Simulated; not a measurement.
# Ta2Te6Pd2, PBE: a self-consistent calculation at fixed positions

Program: an electronic-structure code (development build), plane waves with its own PAW datasets. The cell is a known structure type with other elements put in, then strained and with its atoms displaced. It was generated, and needn't be a real material.

## Input

Lengths are in Å, energies in eV and positions fractional. Keys for the starting density, mixing and convergence are left out.

```yaml
crystal:
  lattice:
    - [7.486716, -0.003305, 0.005497]
    - [-0.001618, 3.663131, 0.002247]
    - [-3.299126, 0.007295, 9.564416]
  atoms:
    - { symbol: Ta, position: [0.325762, 0.336352, 0.309259] }
    - { symbol: Ta, position: [0.664825, 0.858988, 0.696029] }
    - { symbol: Te, position: [0.934464, 0.373845, 0.183896] }
    - { symbol: Te, position: [0.07864, 0.857176, 0.826052] }
    - { symbol: Te, position: [0.466638, 0.888642, 0.147379] }
    - { symbol: Te, position: [0.521242, 0.352717, 0.844604] }
    - { symbol: Te, position: [0.721716, 0.322958, 0.493257] }
    - { symbol: Te, position: [0.263768, 0.871418, 0.493838] }
    - { symbol: Pd, position: [0.114465, 0.87146, 0.090055] }
    - { symbol: Pd, position: [0.878627, 0.355679, 0.91672] }
kpoints:
  mp_grid: { grid: [3, 5, 2], shift: [0.5, 0.5, 0.0] }
magnetization:
  spin_polarized: false
scf:
  occupations: { method: fermi_dirac }
  lower_state_search: "off"
hamiltonian:
  pseudopotentials: { kind: paw }
  xc: pbe
basis:
  ecutwfc: 420
```

## Result

- Free energy: -75692.7794 eV per cell, -7569.2779 eV per atom (its zero depends on the PAW datasets)
- Energy extrapolated to zero smearing: -75692.6995 eV per cell
- Valence electrons: 158
- k-points at the start of the run: 16
- Spin: not polarised

Electrons near each atom are the smooth valence density's integral over a sphere (radii in Å: Ta 1.40, Te 1.40, Pd 1.40). The spheres may overlap, only waves up to 11 Å⁻¹ are summed, and the values aren't ionic charges.

| Atom | Electrons |
|---|---|
| Ta 1 | 11.11 |
| Ta 2 | 11.00 |
| Te 3 | 14.21 |
| Te 4 | 14.12 |
| Te 5 | 14.18 |
| Te 6 | 14.20 |
| Te 7 | 14.13 |
| Te 8 | 14.19 |
| Pd 9 | 17.64 |
| Pd 10 | 17.56 |

Long-wave Fourier components of the smooth valence density, as its integral over the cell times exp(-iG·r), in electrons:

| h k l | d, Å | Re | Im |
|---|---|---|---|
| 0 0 1 | 9.567 | 21.4 | -1.67 |
| 1 0 0 | 7.079 | 7.23 | -2.09 |
| 1 0 -1 | 6.857 | 45.5 | 2.27 |
| 1 0 1 | 4.970 | 0.91 | -2.45 |
| 0 0 2 | 4.783 | 0.54 | 2.52 |
| 1 0 -2 | 4.744 | 10.4 | 1.06 |
| 2 0 -1 | 3.739 | 23.7 | 2.13 |
| 0 1 0 | 3.663 | 5.57 | -4.40 |
| 2 0 0 | 3.540 | 6.70 | -1.80 |
| 1 0 2 | 3.474 | 3.49 | 0.50 |
| 2 0 -2 | 3.428 | -16.3 | 3.24 |
| 0 1 1 | 3.422 | -4.19 | 1.66 |
| 0 1 -1 | 3.420 | 2.55 | 1.21 |
| 1 0 -3 | 3.343 | 10.5 | -1.46 |

This state isn't known to be the ground state.
